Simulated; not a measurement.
# VO2Li, HSE06: a self-consistent calculation at fixed positions

Program: an electronic-structure code (development build), plane waves with its own PAW datasets. The cell matches entry 1529719 of the Crystallography Open Database, at 1.040 times its volume per atom.

## Input

Lengths are in Å, energies in eV and positions fractional. Keys for the starting density, mixing and convergence are left out.

```yaml
crystal:
  lattice:
    - [1.4371555, 0.82974418, 4.98870698]
    - [-1.4371555, 0.82974418, 4.98870698]
    - [0.0, -1.65948837, 4.98870698]
  atoms:
    - { symbol: V, position: [0.5, 0.5, 0.5], spin: 2.0 }
    - { symbol: O, position: [0.2418, 0.2418, 0.2418] }
    - { symbol: O, position: [0.7582, 0.7582, 0.7582] }
    - { symbol: Li, position: [0.0, 0.0, 0.0] }
kpoints:
  mp_grid: { grid: [7, 7, 7], shift: [0, 0, 0] }
magnetization:
  spin_polarized: true
scf:
  occupations: { method: fermi_dirac }
hamiltonian:
  pseudopotentials: { kind: paw }
  xc: hse06
basis:
  ecutwfc: 420
```

## Result

- Free energy: -4255.2223 eV per cell, -1063.8056 eV per atom (its zero depends on the PAW datasets)
- Energy extrapolated to zero smearing: -4255.2223 eV per cell
- Valence electrons: 28
- k-points at the start of the run: 44
- Spin: collinear
- Total spin moment of the cell: about 2.0 μB

Electrons near each atom are the smooth valence density's integral over a sphere (radii in Å: V 1.40, O 0.95, Li 1.40). The spheres may overlap, only waves up to 11 Å⁻¹ are summed, and the values aren't ionic charges. The spin moments are the program's own, from other spheres that don't overlap.

| Atom | Electrons | Spin moment, μB |
|---|---|---|
| V 1 | 13.01 | 1.53 |
| O 2 | 5.82 | 0.03 |
| O 3 | 5.82 | 0.03 |
| Li 4 | 3.21 | 0.00 |

Long-wave Fourier components of the smooth valence density, as its integral over the cell times exp(-iG·r), in electrons:

| h k l | d, Å | Re | Im |
|---|---|---|---|
| 1 1 1 | 4.989 | -9.99 | 0.00 |
| 2 2 2 | 2.494 | 1.41 | 0.00 |
| 0 1 0 | 2.455 | -4.93 | 0.00 |
| 1 0 0 | 2.455 | -4.93 | 0.00 |
| 0 0 1 | 2.455 | -4.93 | 0.00 |
| 1 0 1 | 2.362 | 1.01 | 0.00 |
| 0 1 1 | 2.362 | 1.01 | 0.00 |
| 1 1 0 | 2.362 | 1.01 | 0.00 |
| 1 1 2 | 2.072 | 13.8 | 0.00 |
| 2 1 1 | 2.072 | 13.8 | 0.00 |
| 1 2 1 | 2.072 | 13.8 | 0.00 |
| 2 1 2 | 1.914 | -2.57 | 0.00 |
| 1 2 2 | 1.914 | -2.57 | 0.00 |
| 2 2 1 | 1.914 | -2.57 | 0.00 |

This state isn't known to be the ground state. A hybrid can settle in a wrong state on a partly filled d or f shell, so these values are doubtful.
